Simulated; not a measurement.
# CdCrF6, PBE with on-site exact exchange: a self-consistent calculation at fixed positions

Program: an electronic-structure code (development build), plane waves with its own PAW datasets. The cell is strained, with displaced atoms. It was generated, and needn't be a real material.

## Input

Lengths are in Å, energies in eV and positions fractional. Keys for the starting density, mixing and convergence are left out.

```yaml
crystal:
  lattice:
    - [2.666746, 4.554716, -0.047106]
    - [-2.533265, 4.477651, -0.009416]
    - [-0.078896, -3.040576, 4.713494]
  atoms:
    - { symbol: Cd, position: [0.497595, 0.493784, 0.488584] }
    - { symbol: Cr, position: [0.006069, 0.993702, 0.004098] }
    - { symbol: F, position: [0.203671, 0.624568, 0.756086] }
    - { symbol: F, position: [0.918816, 0.221565, 0.773667] }
    - { symbol: F, position: [0.640483, 0.925598, 0.775319] }
    - { symbol: F, position: [0.787363, 0.362365, 0.2231] }
    - { symbol: F, position: [0.077531, 0.777807, 0.224012] }
    - { symbol: F, position: [0.36816, 0.084308, 0.227492] }
kpoints:
  mp_grid: { grid: [4, 4, 4], shift: [0.0, 0.0, 0.5] }
magnetization:
  spin_polarized: true
scf:
  occupations: { method: fermi_dirac, width: 0.0664 }
hamiltonian:
  pseudopotentials: { kind: paw }
  xc: pbe
  hubbard:
    projectors: all-electron-ortho-atomic
    sites: [{ species: Cr, l: d, exx: { coeff: 0.33 } }]
basis:
  ecutwfc: 420
```

## Result

- Free energy: -16478.0709 eV per cell, -2059.7589 eV per atom (its zero depends on the PAW datasets)
- Energy extrapolated to zero smearing: -16478.0709 eV per cell
- Valence electrons: 76
- k-points at the start of the run: 32
- Spin: collinear
- Total spin moment of the cell: about 2.0 μB

Electrons near each atom are the smooth valence density's integral over a sphere (radii in Å: Cd 1.40, Cr 1.40, F 0.96). The spheres may overlap, only waves up to 11 Å⁻¹ are summed, and the values aren't ionic charges. The spin moments are the program's own, from other spheres that don't overlap.

| Atom | Electrons | Spin moment, μB |
|---|---|---|
| Cd 1 | 18.55 | 0.00 |
| Cr 2 | 14.65 | 1.65 |
| F 3 | 6.70 | -0.01 |
| F 4 | 6.71 | -0.01 |
| F 5 | 6.72 | 0.00 |
| F 6 | 6.71 | -0.01 |
| F 7 | 6.74 | 0.00 |
| F 8 | 6.73 | 0.00 |

Eigenvalues of the Hubbard occupation matrices (spin up; spin down):

- Cr 2 3d: 0.23 0.33 0.33 0.96 0.96; 0.12 0.12 0.17 0.26 0.26

Long-wave Fourier components of the smooth valence density, as its integral over the cell times exp(-iG·r), in electrons:

| h k l | d, Å | Re | Im |
|---|---|---|---|
| 0 0 1 | 4.694 | -0.05 | -1.34 |
| 1 0 0 | 4.317 | 0.83 | -0.20 |
| 1 1 -1 | 4.314 | 0.16 | 0.42 |
| 0 1 0 | 4.249 | -0.53 | -0.91 |
| 1 0 -1 | 3.863 | 29.4 | -0.70 |
| 1 1 0 | 3.779 | 27.9 | 2.04 |
| 0 1 -1 | 3.750 | 29.0 | -0.13 |
| 1 1 -2 | 2.793 | 19.4 | -0.87 |
| 0 1 1 | 2.769 | 19.8 | 0.87 |
| 1 0 1 | 2.762 | 19.1 | 1.79 |
| 2 1 -1 | 2.639 | 7.35 | 0.47 |
| 1 -1 0 | 2.599 | 6.09 | -0.84 |
| 1 2 -1 | 2.572 | 6.02 | 0.83 |
| 1 0 -2 | 2.417 | -6.36 | 1.98 |

This state isn't known to be the ground state.
